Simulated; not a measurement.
# Bi2Zn2, r2SCAN: a self-consistent calculation at fixed positions

Program: an electronic-structure code (development build), plane waves with its own PAW datasets. The cell is a slab in vacuum. It was generated, and needn't be a real material.

## Input

Lengths are in Å, energies in eV and positions fractional. Keys for the starting density, mixing and convergence are left out.

```yaml
crystal:
  lattice:
    - [4.781367, 0.0, 0.0]
    - [-0.049498, 7.222756, 0.0]
    - [0.0, 0.0, 12.258251]
  atoms:
    - { symbol: Bi, position: [0.513925, 0.397772, 0.111274] }
    - { symbol: Bi, position: [0.041593, 0.860032, 0.231241] }
    - { symbol: Zn, position: [0.49991, 0.987957, 0.120987] }
    - { symbol: Zn, position: [0.973505, 0.479479, 0.251776] }
kpoints:
  mp_grid: { grid: [4, 3, 1], shift: [0.0, 0.5, 0.0] }
magnetization:
  spin_polarized: false
scf:
  occupations: { method: methfessel_paxton, width: 0.0617 }
  lower_state_search: "off"
hamiltonian:
  pseudopotentials: { kind: paw }
  xc: r2scan
basis:
  ecutwfc: 500
```

## Result

- Free energy: -31469.8902 eV per cell, -7867.4726 eV per atom (its zero depends on the PAW datasets)
- Energy extrapolated to zero smearing: -31469.8915 eV per cell
- Valence electrons: 54
- k-points at the start of the run: 7
- Spin: not polarised

Electrons near each atom are the smooth valence density's integral over a sphere (radii in Å: Bi 1.40, Zn 1.40). The spheres may overlap, only waves up to 11 Å⁻¹ are summed, and the values aren't ionic charges.

| Atom | Electrons |
|---|---|
| Bi 1 | 12.71 |
| Bi 2 | 12.76 |
| Zn 3 | 10.92 |
| Zn 4 | 10.91 |

Long-wave Fourier components of the smooth valence density, as its integral over the cell times exp(-iG·r), in electrons:

| h k l | d, Å | Re | Im |
|---|---|---|---|
| 0 0 1 | 12.258 | 21.0 | -43.2 |
| 0 1 0 | 7.223 | -2.09 | 1.71 |
| 0 1 1 | 6.223 | 5.07 | -2.26 |
| 0 1 -1 | 6.223 | -2.89 | -5.82 |
| 0 0 2 | 6.129 | -20.4 | -25.9 |
| 1 0 0 | 4.781 | -0.55 | -0.26 |
| 0 1 2 | 4.673 | -1.74 | -11.3 |
| 0 1 -2 | 4.673 | 5.87 | -4.99 |
| 1 0 1 | 4.454 | -14.8 | -5.92 |
| 1 0 -1 | 4.454 | -13.7 | 6.70 |
| 0 0 3 | 4.086 | -14.9 | 3.17 |
| 1 -1 0 | 3.999 | -7.21 | -15.8 |
| 1 1 0 | 3.974 | -1.70 | 7.77 |
| 1 -1 1 | 3.802 | -13.6 | 1.53 |

This state isn't known to be the ground state.
